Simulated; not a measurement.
# Rb2Cr2Se6, r2SCAN with spin-orbit coupling: a self-consistent calculation at fixed positions

Program: an electronic-structure code (development build), plane waves with its own PAW datasets. The cell is a known structure type with other elements put in, at an estimated volume. It was generated, and needn't be a real material.

## Input

Lengths are in Å, energies in eV and positions fractional. Keys for the starting density, mixing and convergence are left out.

```yaml
crystal:
  lattice:
    - [3.532637, 6.118707, 0.0]
    - [-3.532637, 6.118707, 0.0]
    - [0.0, 0.0, 6.060401]
  atoms:
    - { symbol: Rb, position: [0.3333, 0.3334, 0.75] }
    - { symbol: Rb, position: [0.6666, 0.6667, 0.25] }
    - { symbol: Cr, position: [0.0, 0.0, 0.0014] }
    - { symbol: Cr, position: [0.0, 0.0, 0.5014] }
    - { symbol: Se, position: [0.1572, 0.6856, 0.2772] }
    - { symbol: Se, position: [0.3144, 0.8428, 0.7772] }
    - { symbol: Se, position: [0.1572, 0.1572, 0.2772] }
    - { symbol: Se, position: [0.8428, 0.3144, 0.7772] }
    - { symbol: Se, position: [0.6856, 0.1572, 0.2772] }
    - { symbol: Se, position: [0.8428, 0.8428, 0.7772] }
kpoints:
  mp_grid: { grid: [3, 3, 3], shift: [0.0, 0.0, 0.0] }
magnetization:
  noncollinear: true
  spin_orbit: true
scf:
  occupations: { method: fermi_dirac }
hamiltonian:
  pseudopotentials: { kind: paw_fr }
  xc: r2scan
basis:
  ecutwfc: 500
```

## Result

- Free energy: -46166.1648 eV per cell, -4616.6165 eV per atom (its zero depends on the PAW datasets)
- Energy extrapolated to zero smearing: -46166.0052 eV per cell
- Valence electrons: 142
- k-points at the start of the run: 10
- Spin: spinor wavefunctions, with every site's spin moment under 0.01 μB

Electrons near each atom are the smooth valence density's integral over a sphere (radii in Å: Rb 1.40, Cr 1.40, Se 1.40). The spheres may overlap, only waves up to 11 Å⁻¹ are summed, and the values aren't ionic charges.

| Atom | Electrons |
|---|---|
| Rb 1 | 7.46 |
| Rb 2 | 7.46 |
| Cr 3 | 13.59 |
| Cr 4 | 13.59 |
| Se 5 | 15.04 |
| Se 6 | 15.04 |
| Se 7 | 15.04 |
| Se 8 | 15.04 |
| Se 9 | 15.04 |
| Se 10 | 15.04 |

Long-wave Fourier components of the smooth valence density, as its integral over the cell times exp(-iG·r), in electrons:

| h k l | d, Å | Re | Im |
|---|---|---|---|
| 1 1 0 | 6.119 | 38.2 | 0.00 |
| 1 0 0 | 6.119 | 38.2 | 0.00 |
| 0 1 0 | 6.119 | 38.2 | 0.00 |
| 1 1 1 | 4.306 | 9.12 | -3.35 |
| 1 1 -1 | 4.306 | -9.12 | -3.35 |
| 0 1 1 | 4.306 | -9.12 | 3.34 |
| 0 1 -1 | 4.306 | 9.12 | 3.35 |
| 1 0 1 | 4.306 | -9.12 | 3.35 |
| 1 0 -1 | 4.306 | 9.12 | 3.34 |
| 1 2 0 | 3.533 | 7.14 | 0.00 |
| 2 1 0 | 3.533 | 7.14 | 0.00 |
| 1 -1 0 | 3.533 | 7.14 | 0.01 |
| 2 2 0 | 3.059 | -17.9 | 0.00 |
| 2 0 0 | 3.059 | -17.9 | 0.00 |

A later search on this cell and these settings reached a state 170 meV per atom lower, so the state above isn't the ground state.
